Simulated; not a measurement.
# Se8Ta4, a composed functional: a self-consistent calculation at fixed positions

Program: an electronic-structure code (development build), plane waves with its own PAW datasets. The cell is strained, with displaced atoms. It was generated, and needn't be a real material.

## Input

Lengths are in Å, energies in eV and positions fractional. Keys for the starting density, mixing and convergence are left out.

```yaml
crystal:
  lattice:
    - [1.730351, 2.990219, -0.007523]
    - [-1.733017, 2.991758, -0.006327]
    - [-0.008706, -0.058202, 25.158254]
  atoms:
    - { symbol: Se, position: [0.321271, 0.33922, 0.68411] }
    - { symbol: Se, position: [0.676178, 0.655796, 0.183804] }
    - { symbol: Se, position: [0.347316, 0.316417, 0.815008] }
    - { symbol: Se, position: [0.668126, 0.644827, 0.313984] }
    - { symbol: Se, position: [0.320359, 0.335147, 0.065688] }
    - { symbol: Se, position: [0.677607, 0.668182, 0.567163] }
    - { symbol: Se, position: [0.349866, 0.322315, 0.434456] }
    - { symbol: Se, position: [0.670619, 0.656823, 0.933642] }
    - { symbol: Ta, position: [0.99188, 0.006376, 0.998708] }
    - { symbol: Ta, position: [0.981988, 0.014075, 0.499643] }
    - { symbol: Ta, position: [0.990136, 0.002103, 0.248365] }
    - { symbol: Ta, position: [0.998428, 0.99755, 0.750732] }
kpoints:
  mp_grid: { grid: [6, 6, 1], shift: [0.5, 0.0, 0.5] }
magnetization:
  spin_polarized: false
scf:
  occupations: { method: fermi_dirac }
  lower_state_search: "off"
hamiltonian:
  pseudopotentials: { kind: paw }
  xc:
    exchange: { pbe: { weight: 1.0, kappa: 0.851, mu: 0.1324 } }
    correlation: pbe
basis:
  ecutwfc: 420
```

## Result

- Free energy: -82618.5866 eV per cell, -6884.8822 eV per atom (its zero depends on the PAW datasets)
- Energy extrapolated to zero smearing: -82618.4718 eV per cell
- Valence electrons: 180
- k-points at the start of the run: 18
- Spin: not polarised

Electrons near each atom are the smooth valence density's integral over a sphere (radii in Å: Se 1.40, Ta 1.40). The spheres may overlap, only waves up to 11 Å⁻¹ are summed, and the values aren't ionic charges.

| Atom | Electrons |
|---|---|
| Se 1 | 15.14 |
| Se 2 | 15.18 |
| Se 3 | 15.19 |
| Se 4 | 15.16 |
| Se 5 | 15.09 |
| Se 6 | 15.08 |
| Se 7 | 15.14 |
| Se 8 | 15.14 |
| Ta 9 | 11.25 |
| Ta 10 | 11.24 |
| Ta 11 | 11.31 |
| Ta 12 | 11.30 |

Long-wave Fourier components of the smooth valence density, as its integral over the cell times exp(-iG·r), in electrons:

| h k l | d, Å | Re | Im |
|---|---|---|---|
| 0 0 1 | 25.158 | 0.34 | 0.26 |
| 0 0 2 | 12.579 | -0.58 | -0.42 |
| 0 0 3 | 8.386 | -0.47 | 0.60 |
| 0 0 4 | 6.290 | 34.0 | 0.65 |
| 0 0 5 | 5.032 | 0.70 | -0.46 |
| 0 0 6 | 4.193 | -1.08 | 1.78 |
| 0 0 7 | 3.594 | -0.09 | -0.75 |
| 0 0 8 | 3.145 | -61.0 | -0.32 |
| 0 1 0 | 2.998 | -18.5 | -2.98 |
| 1 0 0 | 2.996 | -16.1 | 2.73 |
| 1 1 0 | 2.991 | -17.3 | -0.23 |
| 0 1 -1 | 2.978 | -18.8 | -1.50 |
| 0 1 1 | 2.977 | 17.8 | 2.30 |
| 1 0 -1 | 2.976 | -18.9 | -0.63 |

This state isn't known to be the ground state.
